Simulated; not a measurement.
# H4Hf2, PBE: a self-consistent calculation at fixed positions

Program: an electronic-structure code (development build), plane waves with its own PAW datasets. The cell is a known structure type with other elements put in, then strained and with its atoms displaced. It was generated, and needn't be a real material.

## Input

Lengths are in Å, energies in eV and positions fractional. Keys for the starting density, mixing and convergence are left out.

```yaml
crystal:
  lattice:
    - [-0.003051, 3.336237, 3.549046]
    - [3.195719, 0.126788, 3.419208]
    - [3.180791, 3.191471, 0.141715]
  atoms:
    - { symbol: H, position: [0.587129, 0.609563, 0.601666] }
    - { symbol: H, position: [0.118017, 0.652144, 0.609695] }
    - { symbol: H, position: [0.637621, 0.5352, 0.165245] }
    - { symbol: H, position: [0.667742, 0.183552, 0.580869] }
    - { symbol: Hf, position: [0.968005, 0.994814, 0.976071] }
    - { symbol: Hf, position: [0.274975, 0.267621, 0.248147] }
kpoints:
  mp_grid: { grid: [5, 5, 5], shift: [0.5, 0.0, 0.0] }
magnetization:
  spin_polarized: false
scf:
  occupations: { method: fermi_dirac }
  lower_state_search: "off"
hamiltonian:
  pseudopotentials: { kind: paw }
  xc: pbe
basis:
  ecutwfc: 420
```

## Result

- Free energy: -31500.4887 eV per cell, -5250.0814 eV per atom (its zero depends on the PAW datasets)
- Energy extrapolated to zero smearing: -31500.4129 eV per cell
- Valence electrons: 56
- k-points at the start of the run: 63
- Spin: not polarised

Electrons near each atom are the smooth valence density's integral over a sphere (radii in Å: H 0.66, Hf 1.40). The spheres may overlap, only waves up to 11 Å⁻¹ are summed, and the values aren't ionic charges.

| Atom | Electrons |
|---|---|
| H 1 | 0.51 |
| H 2 | 0.53 |
| H 3 | 0.53 |
| H 4 | 0.53 |
| Hf 5 | 24.09 |
| Hf 6 | 24.08 |

Long-wave Fourier components of the smooth valence density, as its integral over the cell times exp(-iG·r), in electrons:

| h k l | d, Å | Re | Im |
|---|---|---|---|
| 1 0 0 | 3.869 | 15.4 | -14.5 |
| 1 1 1 | 3.863 | 22.2 | 26.1 |
| 0 1 0 | 3.677 | 15.8 | -18.1 |
| 0 0 1 | 3.654 | 18.0 | -15.8 |
| 1 1 0 | 3.404 | 1.23 | 9.31 |
| 1 0 1 | 3.192 | -0.58 | 8.90 |
| 0 1 1 | 3.190 | -0.28 | 5.10 |
| 2 1 1 | 2.430 | 26.0 | 1.70 |
| 1 2 1 | 2.332 | 26.5 | 1.04 |
| 1 0 -1 | 2.323 | 28.0 | -1.88 |
| 1 -1 0 | 2.263 | 27.2 | 1.35 |
| 1 1 2 | 2.250 | 25.5 | 3.37 |
| 0 1 -1 | 2.239 | 27.3 | -3.55 |
| 2 2 1 | 2.078 | 4.16 | -4.36 |

This state isn't known to be the ground state.
